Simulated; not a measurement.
# CH2, r2SCAN50: a self-consistent calculation at fixed positions

Program: an electronic-structure code (development build), plane waves with its own PAW datasets. The system is an isolated atom, molecule or cluster in a periodic box.

## Input

Lengths are in Å, energies in eV and positions fractional. Keys for the starting density, mixing and convergence are left out.

```yaml
crystal:
  lattice:
    - [9.152071, 0.0, 0.0]
    - [0.0, 9.246299, 0.0]
    - [0.0, 0.0, 9.278081]
  atoms:
    - { symbol: C, position: [0.517810604, 0.456060772, 0.488704543], spin: 2.0 }
    - { symbol: H, position: [0.575555814, 0.543939228, 0.454775296] }
    - { symbol: H, position: [0.424444186, 0.491995479, 0.545224704] }
kpoints:
  mp_grid: { grid: [1, 1, 1], shift: [0, 0, 0] }
magnetization:
  spin_polarized: true
scf:
  occupations: { method: fermi_dirac }
hamiltonian:
  pseudopotentials: { kind: paw }
  xc: r2scan50
basis:
  ecutwfc: 500
```

## Result

- Free energy: -279.3809 eV per cell, -93.1270 eV per atom (its zero depends on the PAW datasets)
- Valence electrons: 6
- k-points at the start of the run: 1
- Spin: collinear
- Total spin moment of the cell: about 2.0 μB

Electrons near each atom are the smooth valence density's integral over a sphere (radii in Å: C 1.06, H 0.66). The spheres may overlap, only waves up to 11 Å⁻¹ are summed, and the values aren't ionic charges. The spin moments are the program's own, from other spheres that don't overlap.

| Atom | Electrons | Spin moment, μB |
|---|---|---|
| C 1 | 3.89 | 0.31 |
| H 2 | 0.96 | 0.01 |
| H 3 | 0.91 | 0.01 |

Long-wave Fourier components of the smooth valence density, as its integral over the cell times exp(-iG·r), in electrons:

| h k l | d, Å | Re | Im |
|---|---|---|---|
| 0 0 1 | 9.278 | -5.57 | -0.28 |
| 0 1 0 | 9.246 | -5.49 | -0.89 |
| 1 0 0 | 9.152 | -5.44 | 0.44 |
| 0 1 1 | 6.549 | 5.11 | 1.07 |
| 0 1 -1 | 6.549 | 5.09 | 0.58 |
| 1 0 1 | 6.516 | 5.27 | -0.15 |
| 1 0 -1 | 6.516 | 4.83 | -0.66 |
| 1 1 0 | 6.505 | 4.96 | 0.45 |
| 1 -1 0 | 6.505 | 4.99 | -1.22 |
| 1 1 1 | 5.326 | -4.83 | -0.63 |
| 1 1 -1 | 5.326 | -4.41 | -0.20 |
| 1 -1 1 | 5.326 | -4.85 | 0.89 |
| 1 -1 -1 | 5.326 | -4.44 | 1.37 |
| 0 0 2 | 4.639 | 4.48 | 0.45 |

This state isn't known to be the ground state.
